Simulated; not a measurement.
# Tl2Bi2ClBrO4, a composed functional: a self-consistent calculation at fixed positions

Program: an electronic-structure code (development build), plane waves with its own PAW datasets. The cell is a crystal's, with a point defect. It was generated, and needn't be a real material.

## Input

Lengths are in Å, energies in eV and positions fractional. Keys for the starting density, mixing and convergence are left out.

```yaml
crystal:
  lattice:
    - [-5.705458, -0.005346, 0.006792]
    - [-0.005297, -5.6373, 0.008116]
    - [2.84523, -0.006371, 6.295146]
  atoms:
    - { symbol: Tl, position: [0.378906, 0.75933, 0.774903] }
    - { symbol: Tl, position: [0.62893, 0.244763, 0.230642] }
    - { symbol: Bi, position: [0.103569, 0.73046, 0.183364] }
    - { symbol: Bi, position: [0.927615, 0.245203, 0.821048] }
    - { symbol: Cl, position: [0.76205, 0.721418, 0.506334] }
    - { symbol: Br, position: [0.25838, 0.23197, 0.506359] }
    - { symbol: O, position: [0.74425, 0.984705, 0.013352] }
    - { symbol: O, position: [0.233595, 0.499433, 0.987424] }
    - { symbol: O, position: [0.25369, 0.004361, 0.000383] }
    - { symbol: O, position: [0.761008, 0.482947, 0.000471] }
kpoints:
  mp_grid: { grid: [4, 3, 3], shift: [0.5, 0.5, 0.0] }
magnetization:
  spin_polarized: false
scf:
  occupations: { method: fermi_dirac }
  lower_state_search: "off"
hamiltonian:
  pseudopotentials: { kind: paw }
  xc: { exchange: { rpw86: 0.81, slater: 0.19 }, correlation: vwn5 }
total_charge: -1
basis:
  ecutwfc: 420
```

## Result

- Free energy: -54264.2803 eV per cell, -5426.4280 eV per atom (its zero depends on the PAW datasets)
- Energy extrapolated to zero smearing: -54264.2121 eV per cell
- Valence electrons: 95
- k-points at the start of the run: 18
- Spin: not polarised

Electrons near each atom are the smooth valence density's integral over a sphere (radii in Å: Tl 1.40, Bi 1.40, Cl 1.28, Br 1.40, O 0.95). The spheres may overlap, only waves up to 11 Å⁻¹ are summed, and the values aren't ionic charges.

| Atom | Electrons |
|---|---|
| Tl 1 | 11.24 |
| Tl 2 | 11.25 |
| Bi 3 | 12.68 |
| Bi 4 | 12.74 |
| Cl 5 | 6.24 |
| Br 6 | 6.14 |
| O 7 | 5.60 |
| O 8 | 5.68 |
| O 9 | 5.65 |
| O 10 | 5.63 |

Long-wave Fourier components of the smooth valence density, as its integral over the cell times exp(-iG·r), in electrons:

| h k l | d, Å | Re | Im |
|---|---|---|---|
| 0 0 1 | 6.298 | 24.4 | 0.22 |
| 0 1 0 | 5.637 | -0.56 | -0.05 |
| 1 0 0 | 5.202 | 5.87 | -1.10 |
| 1 0 -1 | 5.193 | 2.46 | -1.91 |
| 0 1 1 | 4.207 | 0.68 | 0.12 |
| 0 1 -1 | 4.195 | -0.42 | -1.42 |
| 1 1 0 | 3.829 | 11.0 | -1.42 |
| 1 1 -1 | 3.820 | -15.0 | 1.25 |
| 1 -1 -1 | 3.818 | 9.88 | 0.06 |
| 1 -1 0 | 3.817 | -15.9 | 0.22 |
| 1 0 1 | 3.386 | 8.47 | -0.68 |
| 1 0 -2 | 3.378 | 3.99 | 0.80 |
| 0 0 2 | 3.149 | 0.77 | 0.13 |
| 1 1 1 | 2.907 | 31.1 | -0.89 |

This state isn't known to be the ground state.
